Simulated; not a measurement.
# Cd8Mg8, PBE: a self-consistent calculation at fixed positions

Program: an electronic-structure code (development build), plane waves with its own PAW datasets. The cell is strained, with displaced atoms. It was generated, and needn't be a real material.

## Input

Lengths are in Å, energies in eV and positions fractional. Keys for the starting density, mixing and convergence are left out.

```yaml
crystal:
  lattice:
    - [5.046322, 3.253831, 0.000659]
    - [-5.06418, 3.281527, 0.001042]
    - [-0.000404, 0.002783, 10.664816]
  atoms:
    - { symbol: Cd, position: [0.623143, 0.366769, 0.094053] }
    - { symbol: Cd, position: [0.627421, 0.385208, 0.589056] }
    - { symbol: Cd, position: [0.123072, 0.871661, 0.093157] }
    - { symbol: Cd, position: [0.122122, 0.871832, 0.583689] }
    - { symbol: Cd, position: [0.871816, 0.132184, 0.409623] }
    - { symbol: Cd, position: [0.881292, 0.132654, 0.90781] }
    - { symbol: Cd, position: [0.361932, 0.615114, 0.401215] }
    - { symbol: Cd, position: [0.377451, 0.626744, 0.912281] }
    - { symbol: Mg, position: [0.388994, 0.129503, 0.341042] }
    - { symbol: Mg, position: [0.374319, 0.129435, 0.837598] }
    - { symbol: Mg, position: [0.884829, 0.635133, 0.343548] }
    - { symbol: Mg, position: [0.878373, 0.625378, 0.843082] }
    - { symbol: Mg, position: [0.128434, 0.38217, 0.161419] }
    - { symbol: Mg, position: [0.122963, 0.377096, 0.655124] }
    - { symbol: Mg, position: [0.621969, 0.87073, 0.159059] }
    - { symbol: Mg, position: [0.603769, 0.861141, 0.653615] }
kpoints:
  mp_grid: { grid: [4, 3, 2], shift: [0.0, 0.0, 0.0] }
magnetization:
  spin_polarized: false
scf:
  occupations: { method: fermi_dirac }
  lower_state_search: "off"
hamiltonian:
  pseudopotentials: { kind: paw }
  xc: pbe
basis:
  ecutwfc: 420
```

## Result

- Free energy: -81427.4770 eV per cell, -5089.2173 eV per atom (its zero depends on the PAW datasets)
- Energy extrapolated to zero smearing: -81427.3411 eV per cell
- Valence electrons: 240
- k-points at the start of the run: 14
- Spin: not polarised

Electrons near each atom are the smooth valence density's integral over a sphere (radii in Å: Cd 1.40, Mg 1.40). The spheres may overlap, only waves up to 11 Å⁻¹ are summed, and the values aren't ionic charges.

| Atom | Electrons |
|---|---|
| Cd 1 | 18.76 |
| Cd 2 | 18.77 |
| Cd 3 | 18.76 |
| Cd 4 | 18.77 |
| Cd 5 | 18.77 |
| Cd 6 | 18.75 |
| Cd 7 | 18.78 |
| Cd 8 | 18.76 |
| Mg 9 | 8.86 |
| Mg 10 | 8.84 |
| Mg 11 | 8.87 |
| Mg 12 | 8.84 |
| Mg 13 | 8.87 |
| Mg 14 | 8.85 |
| Mg 15 | 8.86 |
| Mg 16 | 8.84 |

Long-wave Fourier components of the smooth valence density, as its integral over the cell times exp(-iG·r), in electrons:

| h k l | d, Å | Re | Im |
|---|---|---|---|
| 0 0 1 | 10.665 | -1.11 | -2.68 |
| 0 1 0 | 5.502 | -3.43 | 0.01 |
| 1 0 0 | 5.475 | 0.58 | -1.65 |
| 0 0 2 | 5.332 | 29.4 | 0.59 |
| 1 -1 0 | 5.055 | -2.70 | 0.00 |
| 0 1 1 | 4.891 | 1.08 | -0.40 |
| 0 1 -1 | 4.889 | 0.87 | -0.12 |
| 1 0 1 | 4.871 | -1.77 | 0.13 |
| 1 0 -1 | 4.870 | -0.16 | -0.36 |
| 1 -1 -1 | 4.568 | 0.41 | -0.69 |
| 1 -1 1 | 4.568 | 0.34 | 2.76 |
| 0 1 2 | 3.830 | 2.66 | 0.22 |
| 0 1 -2 | 3.828 | -1.60 | 0.50 |
| 1 0 2 | 3.821 | 3.09 | 2.68 |

This state isn't known to be the ground state.
